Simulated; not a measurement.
# Cu4Ca2S4, r2SCAN +U: a self-consistent calculation at fixed positions

Program: an electronic-structure code (development build), plane waves with its own PAW datasets. The cell matches entry 4001658 of the Crystallography Open Database, at 0.987 times its volume per atom.

## Input

Lengths are in Å, energies in eV and positions fractional. Keys for the starting density, mixing and convergence are left out.

```yaml
crystal:
  lattice:
    - [3.92307316, 0.0, 0.0]
    - [-3.92307316, 6.79496185, 0.0]
    - [0.0, 0.0, 6.49497619]
  atoms:
    - { symbol: Cu, position: [0.3333, 0.33335, 0.37649] }
    - { symbol: Cu, position: [0.3333, 0.83335, 0.37649] }
    - { symbol: Cu, position: [0.6667, 0.16665, 0.62351] }
    - { symbol: Cu, position: [0.6667, 0.66665, 0.62351] }
    - { symbol: Ca, position: [0.0, 0.0, 0.0] }
    - { symbol: Ca, position: [0.0, 0.5, 0.0] }
    - { symbol: S, position: [0.3333, 0.33335, 0.7463] }
    - { symbol: S, position: [0.3333, 0.83335, 0.7463] }
    - { symbol: S, position: [0.6667, 0.16665, 0.2537] }
    - { symbol: S, position: [0.6667, 0.66665, 0.2537] }
kpoints:
  mp_grid: { grid: [5, 3, 3], shift: [0.0, 0.0, 0.0] }
magnetization:
  spin_polarized: true
scf:
  occupations: { method: fermi_dirac }
hamiltonian:
  pseudopotentials: { kind: paw }
  xc: r2scan
  hubbard:
    projectors: all-electron-ortho-atomic
    sites: [{ species: Cu, l: d, u_eff: 3.44 }]
basis:
  ecutwfc: 500
```

## Result

- Free energy: -33801.6755 eV per cell, -3380.1675 eV per atom (its zero depends on the PAW datasets)
- Energy extrapolated to zero smearing: -33801.6755 eV per cell
- Valence electrons: 120
- k-points at the start of the run: 23
- Spin: collinear, with every site's spin moment under 0.01 μB

Electrons near each atom are the smooth valence density's integral over a sphere (radii in Å: Cu 1.40, Ca 1.40, S 1.32). The spheres may overlap, only waves up to 11 Å⁻¹ are summed, and the values aren't ionic charges.

| Atom | Electrons |
|---|---|
| Cu 1 | 18.65 |
| Cu 2 | 18.65 |
| Cu 3 | 18.65 |
| Cu 4 | 18.65 |
| Ca 5 | 8.48 |
| Ca 6 | 8.48 |
| S 7 | 5.52 |
| S 8 | 5.52 |
| S 9 | 5.52 |
| S 10 | 5.52 |

Long-wave Fourier components of the smooth valence density, as its integral over the cell times exp(-iG·r), in electrons:

| h k l | d, Å | Re | Im |
|---|---|---|---|
| 0 0 1 | 6.495 | -34.4 | 0.00 |
| 1 0 0 | 3.397 | -24.8 | 0.00 |
| 1 -2 0 | 3.397 | -24.8 | 0.00 |
| 0 2 0 | 3.397 | -24.8 | 0.00 |
| 0 0 2 | 3.248 | 0.97 | 0.00 |
| 1 0 1 | 3.010 | 5.87 | 0.00 |
| 1 0 -1 | 3.010 | 58.4 | 0.00 |
| 1 -2 1 | 3.010 | 58.5 | 0.00 |
| 1 -2 -1 | 3.010 | 5.90 | 0.00 |
| 0 2 1 | 3.010 | 58.4 | 0.00 |
| 0 2 -1 | 3.010 | 5.87 | 0.00 |
| 1 0 2 | 2.348 | 55.8 | 0.00 |
| 1 0 -2 | 2.348 | -33.0 | 0.00 |
| 1 -2 2 | 2.348 | -33.0 | 0.00 |

This state isn't known to be the ground state.
